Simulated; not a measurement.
# Li2In2As6, r2SCAN: a self-consistent calculation at fixed positions

Program: an electronic-structure code (development build), plane waves with its own PAW datasets. The cell is disordered. It was generated, and needn't be a real material.

## Input

Lengths are in Å, energies in eV and positions fractional. Keys for the starting density, mixing and convergence are left out.

```yaml
crystal:
  lattice:
    - [6.570567, -0.406982, 0.542683]
    - [0.471062, 5.937878, -0.201414]
    - [0.600245, 0.186964, 6.201503]
  atoms:
    - { symbol: Li, position: [0.335296, 0.972295, 0.479887] }
    - { symbol: Li, position: [0.061984, 0.388846, 0.131007] }
    - { symbol: In, position: [0.472564, 0.578179, 0.173955] }
    - { symbol: In, position: [0.088032, 0.570661, 0.670037] }
    - { symbol: As, position: [0.108601, 0.917521, 0.012419] }
    - { symbol: As, position: [0.691299, 0.141873, 0.203614] }
    - { symbol: As, position: [0.76267, 0.753844, 0.442281] }
    - { symbol: As, position: [0.921771, 0.111407, 0.655309] }
    - { symbol: As, position: [0.50719, 0.403957, 0.717663] }
    - { symbol: As, position: [0.535992, 0.951494, 0.853564] }
kpoints:
  mp_grid: { grid: [3, 3, 3], shift: [0.0, 0.5, 0.0] }
magnetization:
  spin_polarized: false
scf:
  occupations: { method: fermi_dirac }
  lower_state_search: "off"
hamiltonian:
  pseudopotentials: { kind: paw }
  xc: r2scan
basis:
  ecutwfc: 500
```

## Result

- Free energy: -40819.9310 eV per cell, -4081.9931 eV per atom (its zero depends on the PAW datasets)
- Energy extrapolated to zero smearing: -40819.8481 eV per cell
- Valence electrons: 122
- k-points at the start of the run: 14
- Spin: not polarised

Electrons near each atom are the smooth valence density's integral over a sphere (radii in Å: Li 1.40, In 1.40, As 1.40). The spheres may overlap, only waves up to 11 Å⁻¹ are summed, and the values aren't ionic charges.

| Atom | Electrons |
|---|---|
| Li 1 | 2.47 |
| Li 2 | 2.39 |
| In 3 | 11.33 |
| In 4 | 11.30 |
| As 5 | 13.74 |
| As 6 | 13.76 |
| As 7 | 13.76 |
| As 8 | 13.75 |
| As 9 | 13.73 |
| As 10 | 13.79 |

Long-wave Fourier components of the smooth valence density, as its integral over the cell times exp(-iG·r), in electrons:

| h k l | d, Å | Re | Im |
|---|---|---|---|
| 1 0 0 | 6.502 | -8.59 | 16.7 |
| 0 0 1 | 6.136 | 1.57 | 14.0 |
| 0 1 0 | 5.959 | 13.1 | 6.13 |
| 1 0 1 | 4.914 | -0.14 | -9.41 |
| 1 1 0 | 4.424 | 17.4 | 15.3 |
| 1 -1 0 | 4.363 | 4.25 | 9.06 |
| 0 1 1 | 4.278 | 18.7 | -1.55 |
| 0 1 -1 | 4.272 | 7.75 | -0.95 |
| 1 0 -1 | 4.116 | -18.1 | -18.9 |
| 1 1 1 | 3.813 | 10.9 | -7.01 |
| 1 -1 1 | 3.770 | -10.8 | -7.77 |
| 1 1 -1 | 3.400 | 16.1 | -1.07 |
| 1 -1 -1 | 3.374 | -11.8 | -2.89 |
| 2 0 0 | 3.251 | 21.4 | -16.6 |

This state isn't known to be the ground state.
